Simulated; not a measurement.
# Al17N18, PBE: a self-consistent calculation at fixed positions

Program: an electronic-structure code (development build), plane waves with its own PAW datasets. The cell is a crystal's, with a point defect. It was generated, and needn't be a real material.

## Input

Lengths are in Å, energies in eV and positions fractional. Keys for the starting density, mixing and convergence are left out.

```yaml
crystal:
  lattice:
    - [9.36151467, 0.0, 0.0]
    - [-4.68075734, 8.10730953, 0.0]
    - [0.0, 0.0, 5.0396154]
  atoms:
    - { symbol: Al, position: [0.111111111, 0.222222222, 0.0] }
    - { symbol: Al, position: [0.111111111, 0.555555556, 0.0] }
    - { symbol: Al, position: [0.444444444, 0.888888889, 0.0] }
    - { symbol: Al, position: [0.444444444, 0.222222222, 0.0] }
    - { symbol: Al, position: [0.444444444, 0.555555556, 0.0] }
    - { symbol: Al, position: [0.777777778, 0.888888889, 0.0] }
    - { symbol: Al, position: [0.777777778, 0.222222222, 0.0] }
    - { symbol: Al, position: [0.777777778, 0.555555556, 0.0] }
    - { symbol: Al, position: [0.222222222, 0.777777778, 0.5] }
    - { symbol: Al, position: [0.222222222, 0.111111111, 0.5] }
    - { symbol: Al, position: [0.222222222, 0.444444444, 0.5] }
    - { symbol: Al, position: [0.555555556, 0.777777778, 0.5] }
    - { symbol: Al, position: [0.555555556, 0.111111111, 0.5] }
    - { symbol: Al, position: [0.555555556, 0.444444444, 0.5] }
    - { symbol: Al, position: [0.888888889, 0.777777778, 0.5] }
    - { symbol: Al, position: [0.888888889, 0.111111111, 0.5] }
    - { symbol: Al, position: [0.888888889, 0.444444444, 0.5] }
    - { symbol: "N", position: [0.111111111, 0.888888889, 0.379], spin: 0.5 }
    - { symbol: "N", position: [0.111111111, 0.222222222, 0.379] }
    - { symbol: "N", position: [0.111111111, 0.555555556, 0.379] }
    - { symbol: "N", position: [0.444444444, 0.888888889, 0.379] }
    - { symbol: "N", position: [0.444444444, 0.222222222, 0.379] }
    - { symbol: "N", position: [0.444444444, 0.555555556, 0.379] }
    - { symbol: "N", position: [0.777777778, 0.888888889, 0.379] }
    - { symbol: "N", position: [0.777777778, 0.222222222, 0.379] }
    - { symbol: "N", position: [0.777777778, 0.555555556, 0.379] }
    - { symbol: "N", position: [0.222222222, 0.777777778, 0.879], spin: 0.5 }
    - { symbol: "N", position: [0.222222222, 0.111111111, 0.879], spin: 0.5 }
    - { symbol: "N", position: [0.222222222, 0.444444444, 0.879] }
    - { symbol: "N", position: [0.555555556, 0.777777778, 0.879] }
    - { symbol: "N", position: [0.555555556, 0.111111111, 0.879] }
    - { symbol: "N", position: [0.555555556, 0.444444444, 0.879] }
    - { symbol: "N", position: [0.888888889, 0.777777778, 0.879], spin: 0.5 }
    - { symbol: "N", position: [0.888888889, 0.111111111, 0.879] }
    - { symbol: "N", position: [0.888888889, 0.444444444, 0.879] }
kpoints:
  mp_grid: { grid: [3, 3, 4], shift: [0.0, 0.0, 0.0] }
magnetization:
  spin_polarized: true
scf:
  occupations: { method: fermi_dirac, width: 0.0398 }
hamiltonian:
  pseudopotentials: { kind: paw }
  xc: pbe
basis:
  ecutwfc: 420
total_charge: -1
```

## Result

- Free energy: -16082.1431 eV per cell, -459.4898 eV per atom (its zero depends on the PAW datasets)
- Energy extrapolated to zero smearing: -16082.1366 eV per cell
- Valence electrons: 142
- k-points at the start of the run: 10
- Spin: collinear
- Total spin moment of the cell: about 2.0 μB

Electrons near each atom are the smooth valence density's integral over a sphere (radii in Å: Al 1.40, N 1.02). The spheres may overlap, only waves up to 11 Å⁻¹ are summed, and the values aren't ionic charges. The spin moments are the program's own, from other spheres that don't overlap.

| Atom | Electrons | Spin moment, μB |
|---|---|---|
| Al 1 | 3.37 | 0.00 |
| Al 2 | 3.37 | 0.00 |
| Al 3 | 3.37 | 0.00 |
| Al 4 | 3.37 | 0.00 |
| Al 5 | 3.37 | 0.00 |
| Al 6 | 3.37 | 0.00 |
| Al 7 | 3.39 | 0.00 |
| Al 8 | 3.37 | 0.00 |
| Al 9 | 3.35 | 0.00 |
| Al 10 | 3.35 | 0.00 |
| Al 11 | 3.38 | 0.00 |
| Al 12 | 3.38 | 0.00 |
| Al 13 | 3.37 | 0.00 |
| Al 14 | 3.38 | 0.00 |
| Al 15 | 3.35 | 0.00 |
| Al 16 | 3.37 | 0.00 |
| Al 17 | 3.37 | 0.00 |
| N 18 | 4.89 | 0.48 |
| N 19 | 5.17 | 0.00 |
| N 20 | 5.17 | 0.00 |
| N 21 | 5.17 | 0.00 |
| N 22 | 5.17 | 0.00 |
| N 23 | 5.17 | 0.00 |
| N 24 | 5.17 | 0.00 |
| N 25 | 5.17 | 0.00 |
| N 26 | 5.17 | 0.00 |
| N 27 | 4.93 | 0.29 |
| N 28 | 4.93 | 0.29 |
| N 29 | 5.16 | 0.03 |
| N 30 | 5.16 | 0.03 |
| N 31 | 5.17 | 0.00 |
| N 32 | 5.16 | 0.03 |
| N 33 | 4.93 | 0.29 |
| N 34 | 5.17 | 0.00 |
| N 35 | 5.17 | 0.00 |

Long-wave Fourier components of the smooth valence density, as its integral over the cell times exp(-iG·r), in electrons:

| h k l | d, Å | Re | Im |
|---|---|---|---|
| 1 0 0 | 8.107 | -1.71 | 1.43 |
| 0 1 0 | 8.107 | -1.71 | -1.43 |
| 1 -1 0 | 8.107 | -0.39 | 2.20 |
| 0 0 1 | 5.040 | -1.46 | 0.09 |
| 1 1 0 | 4.681 | -1.46 | 0.00 |
| 2 -1 0 | 4.681 | 0.73 | 1.26 |
| 1 -2 0 | 4.681 | 0.73 | 1.26 |
| 0 1 1 | 4.280 | -0.92 | -0.72 |
| 0 1 -1 | 4.280 | -0.85 | -0.77 |
| 1 0 1 | 4.280 | -0.85 | 0.77 |
| 1 0 -1 | 4.280 | -0.92 | 0.72 |
| 1 -1 1 | 4.280 | -0.16 | 1.15 |
| 1 -1 -1 | 4.280 | -0.24 | 1.13 |
| 2 0 0 | 4.054 | -0.25 | 1.13 |

This state isn't known to be the ground state.
